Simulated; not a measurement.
# Se6Cs2V2, a composed functional: a self-consistent calculation at fixed positions

Program: an electronic-structure code (development build), plane waves with its own PAW datasets. The cell is a known structure type with other elements put in, at an estimated volume. It was generated, and needn't be a real material.

## Input

Lengths are in Å, energies in eV and positions fractional. Keys for the starting density, mixing and convergence are left out.

```yaml
crystal:
  lattice:
    - [3.595527, 6.227631, 0.0]
    - [-3.595527, 6.227631, 0.0]
    - [0.0, 0.0, 5.992379]
  atoms:
    - { symbol: Se, position: [0.159, 0.159, 0.25] }
    - { symbol: Se, position: [0.841, 0.318, 0.75] }
    - { symbol: Se, position: [0.682, 0.159, 0.25] }
    - { symbol: Se, position: [0.841, 0.841, 0.75] }
    - { symbol: Se, position: [0.159, 0.682, 0.25] }
    - { symbol: Se, position: [0.318, 0.841, 0.75] }
    - { symbol: Cs, position: [0.3333, 0.3334, 0.75] }
    - { symbol: Cs, position: [0.6666, 0.6667, 0.25] }
    - { symbol: V, position: [0.0, 0.0, 0.0] }
    - { symbol: V, position: [0.0, 0.0, 0.5] }
kpoints:
  mp_grid: { grid: [3, 3, 3], shift: [0.0, 0.0, 0.5] }
magnetization:
  spin_polarized: false
scf:
  occupations: { method: fermi_dirac }
  lower_state_search: "off"
hamiltonian:
  pseudopotentials: { kind: paw }
  xc: { exchange: r2scan, correlation: pbe }
basis:
  ecutwfc: 500
```

## Result

- Free energy: -50079.8256 eV per cell, -5007.9826 eV per atom (its zero depends on the PAW datasets)
- Energy extrapolated to zero smearing: -50079.7304 eV per cell
- Valence electrons: 140
- k-points at the start of the run: 8
- Spin: not polarised

Electrons near each atom are the smooth valence density's integral over a sphere (radii in Å: Se 1.40, Cs 1.40, V 1.40). The spheres may overlap, only waves up to 11 Å⁻¹ are summed, and the values aren't ionic charges.

| Atom | Electrons |
|---|---|
| Se 1 | 15.06 |
| Se 2 | 15.06 |
| Se 3 | 15.06 |
| Se 4 | 15.06 |
| Se 5 | 15.06 |
| Se 6 | 15.06 |
| Cs 7 | 6.72 |
| Cs 8 | 6.72 |
| V 9 | 12.27 |
| V 10 | 12.27 |

Long-wave Fourier components of the smooth valence density, as its integral over the cell times exp(-iG·r), in electrons:

| h k l | d, Å | Re | Im |
|---|---|---|---|
| 1 0 0 | 6.228 | 35.5 | 0.00 |
| 0 1 0 | 6.228 | 35.5 | 0.00 |
| 1 1 0 | 6.228 | 35.5 | 0.00 |
| 1 0 1 | 4.318 | -11.4 | 0.00 |
| 1 0 -1 | 4.318 | 11.4 | 0.00 |
| 0 1 1 | 4.318 | -11.4 | 0.00 |
| 0 1 -1 | 4.318 | 11.4 | 0.00 |
| 1 1 1 | 4.318 | 11.4 | 0.00 |
| 1 1 -1 | 4.318 | -11.4 | 0.00 |
| 1 -1 0 | 3.595 | 2.74 | 0.01 |
| 2 1 0 | 3.595 | 2.74 | 0.00 |
| 1 2 0 | 3.595 | 2.74 | 0.00 |
| 2 0 0 | 3.114 | -19.4 | 0.00 |
| 0 2 0 | 3.114 | -19.4 | 0.00 |

This state isn't known to be the ground state.
